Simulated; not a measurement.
# Sr2F2Bi2S4, r2SCAN: a self-consistent calculation at fixed positions

Program: an electronic-structure code (development build), plane waves with its own PAW datasets. The cell is a slab in vacuum. It was generated, and needn't be a real material.

## Input

Lengths are in Å, energies in eV and positions fractional. Keys for the starting density, mixing and convergence are left out.

```yaml
crystal:
  lattice:
    - [4.074364, 0.0, 0.0]
    - [-0.039539, 13.863025, 0.0]
    - [0.0, 0.0, 19.67903671]
  atoms:
    - { symbol: Sr, position: [0.275612, 0.094613, 0.55649222] }
    - { symbol: Sr, position: [0.799763, 0.878715, 0.44679959] }
    - { symbol: F, position: [0.323832, 0.012762, 0.46180786] }
    - { symbol: F, position: [0.784852, 0.995797, 0.54112542] }
    - { symbol: Bi, position: [0.217393, 0.62348, 0.56806829] }
    - { symbol: Bi, position: [0.833842, 0.35104, 0.44060623] }
    - { symbol: S, position: [0.25438, 0.374095, 0.54598461] }
    - { symbol: S, position: [0.759026, 0.613038, 0.4519126] }
    - { symbol: S, position: [0.256606, 0.813131, 0.56074937] }
    - { symbol: S, position: [0.89032, 0.169399, 0.43193171] }
kpoints:
  mp_grid: { grid: [5, 2, 1], shift: [0.0, 0.0, 0.0] }
magnetization:
  spin_polarized: false
scf:
  occupations: { method: fermi_dirac }
  lower_state_search: "off"
hamiltonian:
  pseudopotentials: { kind: paw }
  xc: r2scan
efield:
  axis: 3
  dipole_correction: true
basis:
  ecutwfc: 500
```

## Result

- Free energy: -37181.8418 eV per cell, -3718.1842 eV per atom (its zero depends on the PAW datasets)
- Energy extrapolated to zero smearing: -37181.8296 eV per cell
- Valence electrons: 88
- k-points at the start of the run: 6
- Spin: not polarised

Electrons near each atom are the smooth valence density's integral over a sphere (radii in Å: Sr 1.40, F 0.96, Bi 1.40, S 1.32). The spheres may overlap, only waves up to 11 Å⁻¹ are summed, and the values aren't ionic charges.

| Atom | Electrons |
|---|---|
| Sr 1 | 8.04 |
| Sr 2 | 7.91 |
| F 3 | 6.73 |
| F 4 | 6.73 |
| Bi 5 | 12.54 |
| Bi 6 | 12.62 |
| S 7 | 5.09 |
| S 8 | 5.00 |
| S 9 | 5.18 |
| S 10 | 5.18 |

Long-wave Fourier components of the smooth valence density, as the integral over the cell of the density times exp(-iG·r), in electrons:

| h k l | d, Å | Re | Im |
|---|---|---|---|
| 0 0 1 | 19.679 | -81.2 | 0.71 |
| 0 1 0 | 13.863 | 6.21 | -0.79 |
| 0 1 1 | 11.333 | -13.0 | 0.11 |
| 0 1 -1 | 11.333 | 0.16 | 1.52 |
| 0 0 2 | 9.839 | 62.8 | -1.10 |
| 0 1 2 | 8.024 | 18.2 | 0.17 |
| 0 1 -2 | 8.024 | -4.24 | -1.93 |
| 0 2 0 | 6.931 | 7.52 | -1.40 |
| 0 0 3 | 6.560 | -37.9 | 0.96 |
| 0 2 1 | 6.538 | -0.05 | 2.88 |
| 0 2 -1 | 6.538 | -15.3 | -1.10 |
| 0 1 3 | 5.929 | -20.0 | 0.05 |
| 0 1 -3 | 5.929 | 5.29 | 1.82 |
| 0 2 2 | 5.667 | -5.68 | -3.11 |

This state isn't known to be the ground state.
